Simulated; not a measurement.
# O4BP, BLYP: a self-consistent calculation at fixed positions

Program: an electronic-structure code (development build), plane waves with its own PAW datasets. The cell is a crystal's, with a point defect. It was generated, and needn't be a real material.

## Input

Lengths are in Å, energies in eV and positions fractional. Keys for the starting density, mixing and convergence are left out.

```yaml
crystal:
  lattice:
    - [-0.005645, 4.216101, 0.032813]
    - [4.278848, -0.005645, -0.02265]
    - [2.15396, 2.08008, -3.169874]
  atoms:
    - { symbol: O, position: [0.98462, 0.004376, 0.020253] }
    - { symbol: B, position: [0.764921, 0.259809, 0.487002] }
    - { symbol: P, position: [0.404226, 0.290116, 0.744713] }
    - { symbol: O, position: [0.747906, 0.136789, 0.276841] }
    - { symbol: O, position: [0.83629, 0.981563, 0.749396] }
    - { symbol: O, position: [0.012806, 0.604293, 0.257848] }
kpoints:
  mp_grid: { grid: [5, 5, 6], shift: [0.5, 0.5, 0.0] }
magnetization:
  spin_polarized: true
scf:
  occupations: { method: fermi_dirac, width: 0.0972 }
hamiltonian:
  pseudopotentials: { kind: paw }
  xc: blyp
basis:
  ecutwfc: 420
```

## Result

- Free energy: -3174.3314 eV per cell, -529.0552 eV per atom (its zero depends on the PAW datasets)
- Energy extrapolated to zero smearing: -3174.2820 eV per cell
- Valence electrons: 32
- k-points at the start of the run: 76
- Spin: collinear
- Total spin moment of the cell: about 0.5 μB

Electrons near each atom are the smooth valence density's integral over a sphere (radii in Å: O 0.95, B 1.15, P 1.39). The spheres may overlap, only waves up to 11 Å⁻¹ are summed, and the values aren't ionic charges. The spin moments are the program's own, from other spheres that don't overlap.

| Atom | Electrons | Spin moment, μB |
|---|---|---|
| O 1 | 5.92 | 0.06 |
| B 2 | 7.05 | 0.00 |
| P 3 | 6.08 | 0.01 |
| O 4 | 5.98 | 0.05 |
| O 5 | 5.81 | 0.19 |
| O 6 | 5.88 | 0.02 |

Long-wave Fourier components of the smooth valence density, as its integral over the cell times exp(-iG·r), in electrons:

| h k l | d, Å | Re | Im |
|---|---|---|---|
| 0 1 1 | 3.566 | 5.05 | 6.41 |
| 1 0 0 | 3.538 | 9.76 | 9.26 |
| 0 1 0 | 3.531 | 7.79 | -4.09 |
| 1 0 1 | 3.487 | 5.72 | -6.57 |
| 0 0 1 | 3.175 | 1.65 | -3.10 |
| 1 -1 0 | 3.007 | -0.45 | 3.24 |
| 1 1 1 | 2.999 | 2.48 | 0.38 |
| 1 -1 -1 | 2.204 | 6.52 | -7.50 |
| 1 1 0 | 2.184 | 5.15 | 8.44 |
| 1 1 2 | 2.176 | 2.00 | -8.09 |
| 1 -1 1 | 2.163 | 2.67 | 7.81 |
| 0 2 1 | 2.139 | -3.49 | 2.30 |
| 2 0 1 | 2.108 | 0.09 | -1.04 |
| 0 1 2 | 1.905 | 0.84 | -0.61 |

This state isn't known to be the ground state.
